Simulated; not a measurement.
# GdSbPt, LDA with spin-orbit coupling: a self-consistent calculation at fixed positions

Program: an electronic-structure code (development build), plane waves with its own PAW datasets. The cell is a known structure type with other elements put in, then strained and with its atoms displaced. It was generated, and needn't be a real material.

## Input

Lengths are in Å, energies in eV and positions fractional. Keys for the starting density, mixing and convergence are left out.

```yaml
crystal:
  lattice:
    - [0.007902, 3.247478, 3.262045]
    - [3.25386, 0.001364, 3.268583]
    - [3.248623, 3.248779, 0.006601]
  atoms:
    - { symbol: Gd, position: [0.48969, 0.529471, 0.477014], spin: 7, spin_axis: [-0.01541, 0.99479, -0.10075] }
    - { symbol: Sb, position: [0.00534, 0.922138, 0.027267] }
    - { symbol: Pt, position: [0.258257, 0.258933, 0.16533] }
kpoints:
  mp_grid: { grid: [5, 5, 5], shift: [0.0, 0.5, 0.5] }
magnetization:
  noncollinear: true
  spin_orbit: true
scf:
  occupations: { method: cold, width: 0.075 }
hamiltonian:
  pseudopotentials: { kind: paw_fr }
  xc: lda
basis:
  ecutwfc: 420
```

## Result

- Free energy: -27755.8127 eV per cell, -9251.9376 eV per atom (its zero depends on the PAW datasets)
- Energy extrapolated to zero smearing: -27755.8127 eV per cell
- Valence electrons: 51
- k-points at the start of the run: 125
- Spin: spinor wavefunctions
- Total spin moment of the cell: about (-1.3, 5.7, 3.7) μB

Electrons near each atom are the smooth valence density's integral over a sphere (radii in Å: Gd 1.40, Sb 1.40, Pt 1.40). The spheres may overlap, only waves up to 11 Å⁻¹ are summed, and the values aren't ionic charges. The spin moments are the program's own, under a smooth weight round each atom that overlaps its neighbours', so an atom can show some of a neighbour's spin and they needn't add up to the total.

| Atom | Electrons | Spin moment (x, y, z), μB |
|---|---|---|
| Gd 1 | 15.99 | -1.26, 5.41, 3.54 |
| Sb 2 | 13.36 | 0.00, -0.01, -0.01 |
| Pt 3 | 17.28 | 0.00, 0.01, 0.00 |

Long-wave Fourier components of the smooth valence density, as the integral over the cell of the density times exp(-iG·r), in electrons:

| h k l | d, Å | Re | Im |
|---|---|---|---|
| 1 1 1 | 3.761 | -7.67 | 14.5 |
| 0 1 0 | 3.759 | -3.61 | -5.75 |
| 0 0 1 | 3.751 | 4.69 | -14.7 |
| 1 0 0 | 3.749 | -2.53 | -14.1 |
| 1 1 0 | 3.262 | 7.99 | 4.10 |
| 1 0 1 | 3.247 | 9.85 | -5.00 |
| 0 1 1 | 3.247 | 9.76 | -2.84 |
| 1 2 1 | 2.306 | 20.2 | 6.39 |
| 2 1 1 | 2.301 | 21.9 | 5.30 |
| 0 1 -1 | 2.301 | 19.4 | -2.79 |
| 1 1 2 | 2.297 | 19.1 | 8.56 |
| 1 0 -1 | 2.297 | 21.1 | -4.05 |
| 1 -1 0 | 2.295 | 21.5 | -1.41 |
| 2 2 1 | 1.968 | -0.23 | -1.34 |

This state isn't known to be the ground state.
